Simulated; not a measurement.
# KPb2V, PBE: a self-consistent calculation at fixed positions

Program: an electronic-structure code (development build), plane waves with its own PAW datasets. The cell is a known structure type with other elements put in, at an estimated volume. It was generated, and needn't be a real material.

## Input

Lengths are in Å, energies in eV and positions fractional. Keys for the starting density, mixing and convergence are left out.

```yaml
crystal:
  lattice:
    - [3.67792149, 0.0, 0.0]
    - [-1.83896074, 3.18518616, 0.0]
    - [-1.83896074, 1.06172906, 7.20553577]
  atoms:
    - { symbol: K, position: [0.0, 0.0, 0.0] }
    - { symbol: Pb, position: [0.2241, 0.7759, 0.6723] }
    - { symbol: Pb, position: [0.7759, 0.2241, 0.3277] }
    - { symbol: V, position: [0.5, 0.5, 0.5], spin: 2, spin_axis: [1.0, 0.0, 0.0] }
kpoints:
  mp_grid: { grid: [6, 6, 3], shift: [0.5, 0.5, 0.0] }
magnetization:
  noncollinear: true
  spin_orbit: false
  spin_spiral: { q: [-0.071, 0.003, 0.316] }
scf:
  occupations: { method: fermi_dirac }
hamiltonian:
  pseudopotentials: { kind: paw }
  xc: pbe
basis:
  ecutwfc: 420
```

## Result

- Free energy: -28258.0871 eV per cell, -7064.5218 eV per atom (its zero depends on the PAW datasets)
- Energy extrapolated to zero smearing: -28258.0462 eV per cell
- Valence electrons: 50
- k-points at the start of the run: 54
- Spin: spinor wavefunctions, with every site's spin moment under 0.01 μB

Electrons near each atom are the smooth valence density's integral over a sphere (radii in Å: K 1.40, Pb 1.40, V 1.40). The spheres may overlap, only waves up to 11 Å⁻¹ are summed, and the values aren't ionic charges.

| Atom | Electrons |
|---|---|
| K 1 | 7.99 |
| Pb 2 | 12.53 |
| Pb 3 | 12.53 |
| V 4 | 13.00 |

Long-wave Fourier components of the smooth valence density, as its integral over the cell times exp(-iG·r), in electrons:

| h k l | d, Å | Re | Im |
|---|---|---|---|
| 0 0 1 | 7.205 | -15.7 | 0.00 |
| 0 0 2 | 3.603 | 5.08 | 0.00 |
| 1 0 0 | 3.151 | -0.93 | 0.00 |
| 0 1 0 | 3.151 | -0.92 | 0.00 |
| 1 -1 -1 | 3.151 | -0.92 | 0.00 |
| 0 1 1 | 3.055 | -0.79 | 0.00 |
| 1 0 -1 | 3.055 | -0.79 | 0.00 |
| 1 -1 0 | 3.055 | -0.79 | 0.00 |
| 1 0 1 | 2.744 | 23.2 | 0.00 |
| 0 1 -1 | 2.744 | 23.2 | 0.00 |
| 1 -1 -2 | 2.744 | 23.2 | 0.00 |
| 1 0 -2 | 2.564 | 5.92 | 0.00 |
| 1 -1 1 | 2.564 | 5.93 | 0.00 |
| 0 1 2 | 2.564 | 5.93 | 0.00 |

This state isn't known to be the ground state.
